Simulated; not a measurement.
# COH2F2, a composed functional: a self-consistent calculation at fixed positions

Program: an electronic-structure code (development build), plane waves with its own PAW datasets. The system is an isolated atom, molecule or cluster in a periodic box.

## Input

Lengths are in Å, energies in eV and positions fractional. Keys for the starting density, mixing and convergence are left out.

```yaml
crystal:
  lattice:
    - [9.889128, 0.0, 0.0]
    - [0.0, 11.034952, 0.0]
    - [0.0, 0.0, 9.604689]
  atoms:
    - { symbol: C, position: [0.511096466, 0.470574397, 0.510961039] }
    - { symbol: O, position: [0.398890848, 0.543108681, 0.589296175] }
    - { symbol: H, position: [0.601109152, 0.481993525, 0.573686752] }
    - { symbol: H, position: [0.515787872, 0.504672796, 0.410703825] }
    - { symbol: F, position: [0.465507222, 0.357471673, 0.512090369] }
    - { symbol: F, position: [0.450426924, 0.642528327, 0.58036154] }
kpoints:
  mp_grid: { grid: [1, 1, 1], shift: [0.0, 0.0, 0.0] }
magnetization:
  spin_polarized: false
scf:
  occupations: { method: fermi_dirac }
  lower_state_search: "off"
hamiltonian:
  pseudopotentials: { kind: paw }
  xc: { exchange: { pbe: 0.81, rpw86: 0.19 }, correlation: vwn5 }
basis:
  ecutwfc: 420
```

## Result

- Free energy: -2497.7530 eV per cell, -416.2922 eV per atom (its zero depends on the PAW datasets)
- Energy extrapolated to zero smearing: -2497.7530 eV per cell
- Valence electrons: 26
- k-points at the start of the run: 1
- Spin: not polarised

Electrons near each atom are the smooth valence density's integral over a sphere (radii in Å: C 1.06, O 0.95, H 0.66, F 0.96). The spheres may overlap, only waves up to 11 Å⁻¹ are summed, and the values aren't ionic charges.

| Atom | Electrons |
|---|---|
| C 1 | 4.98 |
| O 2 | 6.21 |
| H 3 | 0.91 |
| H 4 | 0.97 |
| F 5 | 6.87 |
| F 6 | 7.15 |

Long-wave Fourier components of the smooth valence density, as its integral over the cell times exp(-iG·r), in electrons:

| h k l | d, Å | Re | Im |
|---|---|---|---|
| 0 1 0 | 11.035 | -19.8 | 0.78 |
| 1 0 0 | 9.889 | -23.3 | -6.26 |
| 0 0 1 | 9.605 | -23.1 | 7.16 |
| 1 1 0 | 7.365 | 19.0 | 4.32 |
| 1 -1 0 | 7.365 | 16.1 | 5.03 |
| 0 1 1 | 7.245 | 14.6 | -5.35 |
| 0 1 -1 | 7.245 | 20.3 | 5.56 |
| 1 0 1 | 6.890 | 23.4 | -0.77 |
| 1 0 -1 | 6.890 | 18.0 | 11.4 |
| 1 1 1 | 5.844 | -16.3 | 1.36 |
| 1 1 -1 | 5.844 | -16.9 | -10.1 |
| 1 -1 1 | 5.844 | -19.1 | -0.12 |
| 1 -1 -1 | 5.844 | -9.74 | -6.90 |
| 0 2 0 | 5.518 | 6.45 | -1.44 |

This state isn't known to be the ground state.
